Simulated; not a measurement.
# Se4Co3, PBE: a self-consistent calculation at fixed positions

Program: an electronic-structure code (development build), plane waves with its own PAW datasets. The cell is strained, with displaced atoms. It was generated, and needn't be a real material.

## Input

Lengths are in Å, energies in eV and positions fractional. Keys for the starting density, mixing and convergence are left out.

```yaml
crystal:
  lattice:
    - [0.087172, 3.615626, 0.004983]
    - [5.763726, -1.662279, -0.077265]
    - [2.992531, 0.065853, -5.350262]
  atoms:
    - { symbol: Se, position: [0.605979, 0.226754, 0.038853] }
    - { symbol: Se, position: [0.355626, 0.758767, 0.978253] }
    - { symbol: Se, position: [0.156211, 0.288839, 0.513768] }
    - { symbol: Se, position: [0.87646, 0.71694, 0.469542] }
    - { symbol: Co, position: [0.502037, 0.014851, 0.480989] }
    - { symbol: Co, position: [0.762074, 0.51679, 0.232117] }
    - { symbol: Co, position: [0.212422, 0.461181, 0.796104] }
kpoints:
  mp_grid: { grid: [5, 4, 4], shift: [0.0, 0.0, 0.0] }
magnetization:
  spin_polarized: false
scf:
  occupations: { method: fermi_dirac }
  lower_state_search: "off"
hamiltonian:
  pseudopotentials: { kind: paw }
  xc: pbe
basis:
  ecutwfc: 420
```

## Result

- Free energy: -37256.1380 eV per cell, -5322.3054 eV per atom (its zero depends on the PAW datasets)
- Energy extrapolated to zero smearing: -37256.0307 eV per cell
- Valence electrons: 115
- k-points at the start of the run: 42
- Spin: not polarised

Electrons near each atom are the smooth valence density's integral over a sphere (radii in Å: Se 1.40, Co 1.39). The spheres may overlap, only waves up to 11 Å⁻¹ are summed, and the values aren't ionic charges.

| Atom | Electrons |
|---|---|
| Se 1 | 15.20 |
| Se 2 | 15.11 |
| Se 3 | 15.22 |
| Se 4 | 15.18 |
| Co 5 | 16.83 |
| Co 6 | 17.24 |
| Co 7 | 17.00 |

Long-wave Fourier components of the smooth valence density, as the integral over the cell of the density times exp(-iG·r), in electrons:

| h k l | d, Å | Re | Im |
|---|---|---|---|
| 0 0 1 | 5.311 | -9.27 | -5.26 |
| 0 1 1 | 5.155 | -8.63 | -0.02 |
| 0 1 0 | 5.028 | -18.0 | -3.22 |
| 1 0 0 | 3.449 | -10.8 | -3.01 |
| 1 -1 0 | 3.353 | -16.6 | -3.62 |
| 1 0 1 | 3.143 | 14.5 | 0.92 |
| 1 -1 -1 | 3.081 | 13.0 | 1.69 |
| 0 1 2 | 3.063 | 20.7 | -1.35 |
| 0 1 -1 | 2.983 | -13.4 | 1.70 |
| 0 2 1 | 2.900 | -19.6 | 0.14 |
| 1 0 -1 | 2.694 | -41.2 | -5.94 |
| 1 1 1 | 2.691 | 22.7 | -0.83 |
| 0 0 2 | 2.656 | 27.5 | 6.70 |
| 1 -1 1 | 2.640 | -42.9 | 4.25 |

This state isn't known to be the ground state. Spin polarisation was switched off, and a magnetic state may lie much lower.
